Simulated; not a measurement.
# Zr6Al2Co, a composed functional: a self-consistent calculation at fixed positions

Program: an electronic-structure code (development build), plane waves with its own PAW datasets. The cell is a known structure type with other elements put in, then strained and with its atoms displaced. It was generated, and needn't be a real material.

## Input

Lengths are in Å, energies in eV and positions fractional. Keys for the starting density, mixing and convergence are left out.

```yaml
crystal:
  lattice:
    - [8.037281, 0.007743, 0.022985]
    - [-4.011935, 6.883381, -0.004924]
    - [0.009751, 0.003218, 3.33544]
  atoms:
    - { symbol: Zr, position: [0.25514, 0.001661, 0.525224] }
    - { symbol: Zr, position: [0.742402, 0.721059, 0.491279] }
    - { symbol: Zr, position: [0.029256, 0.259849, 0.53309] }
    - { symbol: Al, position: [0.36348, 0.670524, 0.531921] }
    - { symbol: Al, position: [0.65727, 0.331252, 0.516597] }
    - { symbol: Co, position: [0.957434, 0.987222, 0.057366] }
    - { symbol: Zr, position: [0.578293, 0.020731, 0.071875] }
    - { symbol: Zr, position: [0.397862, 0.381211, 0.003089] }
    - { symbol: Zr, position: [0.019826, 0.625551, 0.938502] }
kpoints:
  mp_grid: { grid: [3, 3, 5], shift: [0.5, 0.5, 0.5] }
magnetization:
  spin_polarized: false
scf:
  occupations: { method: fermi_dirac, width: 0.0439 }
  lower_state_search: "off"
hamiltonian:
  pseudopotentials: { kind: paw }
  xc:
    exchange: { pbe: { weight: 1.0, kappa: 1.124, mu: 0.1423 } }
    correlation: pbe
basis:
  ecutwfc: 420
```

## Result

- Free energy: -30965.1689 eV per cell, -3440.5743 eV per atom (its zero depends on the PAW datasets)
- Energy extrapolated to zero smearing: -30965.1435 eV per cell
- Valence electrons: 95
- k-points at the start of the run: 23
- Spin: not polarised

Electrons near each atom are the smooth valence density's integral over a sphere (radii in Å: Zr 1.40, Al 1.40, Co 1.39). The spheres may overlap, only waves up to 11 Å⁻¹ are summed, and the values aren't ionic charges.

| Atom | Electrons |
|---|---|
| Zr 1 | 10.10 |
| Zr 2 | 10.14 |
| Zr 3 | 10.07 |
| Al 4 | 2.16 |
| Al 5 | 2.29 |
| Co 6 | 16.85 |
| Zr 7 | 10.02 |
| Zr 8 | 10.09 |
| Zr 9 | 9.98 |

Long-wave Fourier components of the smooth valence density, as its integral over the cell times exp(-iG·r), in electrons:

| h k l | d, Å | Re | Im |
|---|---|---|---|
| 1 0 0 | 6.948 | 14.9 | -0.09 |
| 1 -1 0 | 6.936 | 17.6 | -2.19 |
| 0 1 0 | 6.887 | 17.0 | 0.01 |
| 2 -1 0 | 4.019 | 2.13 | 7.76 |
| 1 1 0 | 3.990 | -3.74 | 6.01 |
| 1 -2 0 | 3.983 | -5.55 | 2.07 |
| 2 0 0 | 3.474 | 16.3 | 3.49 |
| 2 -2 0 | 3.468 | 18.0 | 6.00 |
| 0 2 0 | 3.444 | 13.1 | -1.36 |
| 0 0 1 | 3.335 | 9.83 | -2.95 |
| 1 0 1 | 3.014 | 7.00 | 3.65 |
| 1 -1 1 | 3.011 | 4.95 | -3.11 |
| 0 1 1 | 3.004 | 4.91 | -7.48 |
| 1 -1 -1 | 3.001 | -0.43 | 5.10 |

This state isn't known to be the ground state.
